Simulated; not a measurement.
# Cu2, r2SCAN: a self-consistent calculation at fixed positions

Program: an electronic-structure code (development build), plane waves with its own PAW datasets. The cell is a known structure type with other elements put in, at an estimated volume. It was generated, and needn't be a real material.

## Input

Lengths are in Å, energies in eV and positions fractional. Keys for the starting density, mixing and convergence are left out.

```yaml
crystal:
  lattice:
    - [1.862295, 1.862295, 3.72459]
    - [3.72459, 1.862295, 1.862295]
    - [1.862295, 3.72459, 1.862295]
  atoms:
    - { symbol: Cu, position: [0.0, 0.0, 0.0], spin: 1.0 }
    - { symbol: Cu, position: [0.5, 0.5, 0.5], spin: 1.0 }
kpoints:
  mp_grid: { grid: [8, 8, 8], shift: [0.0, 0.0, 0.0] }
magnetization:
  spin_polarized: true
scf:
  occupations: { method: fermi_dirac }
hamiltonian:
  pseudopotentials: { kind: paw }
  xc: r2scan
basis:
  ecutwfc: 500
```

## Result

- Free energy: -13262.3101 eV per cell, -6631.1550 eV per atom (its zero depends on the PAW datasets)
- Energy extrapolated to zero smearing: -13262.2966 eV per cell
- Valence electrons: 38
- k-points at the start of the run: 65
- Spin: collinear, with every site's spin moment under 0.01 μB

Electrons near each atom are the smooth valence density's integral over a sphere (radii in Å: Cu 1.40). The spheres may overlap, only waves up to 11 Å⁻¹ are summed, and the values aren't ionic charges.

| Atom | Electrons |
|---|---|
| Cu 1 | 18.55 |
| Cu 2 | 18.55 |

Long-wave Fourier components of the smooth valence density, as its integral over the cell times exp(-iG·r), in electrons:

| h k l | d, Å | Re | Im |
|---|---|---|---|
| 1 1 0 | 2.150 | 24.0 | 0.00 |
| 2 2 2 | 2.150 | 24.0 | 0.00 |
| 0 1 1 | 2.150 | 24.0 | 0.00 |
| 1 0 1 | 2.150 | 24.0 | 0.00 |
| 1 1 2 | 1.862 | 21.5 | 0.00 |
| 2 1 1 | 1.862 | 21.5 | 0.00 |
| 1 2 1 | 1.862 | 21.5 | 0.00 |
| 3 2 3 | 1.317 | 14.6 | 0.00 |
| 0 1 -1 | 1.317 | 14.6 | 0.00 |
| 1 0 -1 | 1.317 | 14.6 | 0.00 |
| 2 3 3 | 1.317 | 14.6 | 0.00 |
| 3 3 2 | 1.317 | 14.6 | 0.00 |
| 1 -1 0 | 1.317 | 14.6 | 0.00 |
| 2 0 0 | 1.123 | 11.1 | 0.00 |

This state isn't known to be the ground state.
